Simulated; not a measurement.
# Sc6PdTe2, r2SCAN: a self-consistent calculation at fixed positions

Program: an electronic-structure code (development build), plane waves with its own PAW datasets. The cell is a known structure type with other elements put in, at an estimated volume. It was generated, and needn't be a real material.

## Input

Lengths are in Å, energies in eV and positions fractional. Keys for the starting density, mixing and convergence are left out.

```yaml
crystal:
  lattice:
    - [3.900605, 6.756042, 0.0]
    - [-3.900605, 6.756042, 0.0]
    - [0.0, 0.0, 3.879277]
  atoms:
    - { symbol: Sc, position: [0.242, 0.758, 0.0] }
    - { symbol: Sc, position: [0.758, 0.0, 0.0] }
    - { symbol: Sc, position: [0.0, 0.242, 0.0] }
    - { symbol: Sc, position: [0.6068, 0.3932, 0.5] }
    - { symbol: Sc, position: [0.3932, 0.0, 0.5] }
    - { symbol: Sc, position: [0.0, 0.6068, 0.5] }
    - { symbol: Pd, position: [0.0, 0.0, 0.5] }
    - { symbol: Te, position: [0.3333, 0.3334, 0.0] }
    - { symbol: Te, position: [0.6667, 0.6666, 0.0] }
kpoints:
  mp_grid: { grid: [3, 3, 5], shift: [0.0, 0.0, 0.5] }
magnetization:
  spin_polarized: false
scf:
  occupations: { method: fermi_dirac, width: 0.0141 }
  lower_state_search: "off"
hamiltonian:
  pseudopotentials: { kind: paw }
  xc: r2scan
basis:
  ecutwfc: 500
```

## Result

- Free energy: -33826.4856 eV per cell, -3758.4984 eV per atom (its zero depends on the PAW datasets)
- Energy extrapolated to zero smearing: -33826.4824 eV per cell
- Valence electrons: 116
- k-points at the start of the run: 12
- Spin: not polarised

Electrons near each atom are the smooth valence density's integral over a sphere (radii in Å: Sc 1.40, Pd 1.40, Te 1.40). The spheres may overlap, only waves up to 11 Å⁻¹ are summed, and the values aren't ionic charges.

| Atom | Electrons |
|---|---|
| Sc 1 | 9.53 |
| Sc 2 | 9.53 |
| Sc 3 | 9.53 |
| Sc 4 | 9.42 |
| Sc 5 | 9.42 |
| Sc 6 | 9.42 |
| Pd 7 | 17.50 |
| Te 8 | 14.27 |
| Te 9 | 14.27 |

Long-wave Fourier components of the smooth valence density, as its integral over the cell times exp(-iG·r), in electrons:

| h k l | d, Å | Re | Im |
|---|---|---|---|
| 0 1 0 | 6.756 | 7.53 | 0.00 |
| 1 0 0 | 6.756 | 7.55 | 0.00 |
| 1 1 0 | 6.756 | 7.55 | 0.00 |
| 1 2 0 | 3.901 | 19.5 | -2.49 |
| 1 -1 0 | 3.901 | 19.5 | -2.49 |
| 2 1 0 | 3.901 | 19.5 | 2.49 |
| 0 0 1 | 3.879 | 8.83 | 0.00 |
| 0 2 0 | 3.378 | 5.42 | 0.00 |
| 2 0 0 | 3.378 | 5.39 | 0.00 |
| 2 2 0 | 3.378 | 5.39 | 0.00 |
| 0 1 1 | 3.364 | -11.5 | 0.00 |
| 0 1 -1 | 3.364 | -11.5 | 0.00 |
| 1 0 1 | 3.364 | -11.5 | 0.00 |
| 1 0 -1 | 3.364 | -11.5 | 0.00 |

This state isn't known to be the ground state.
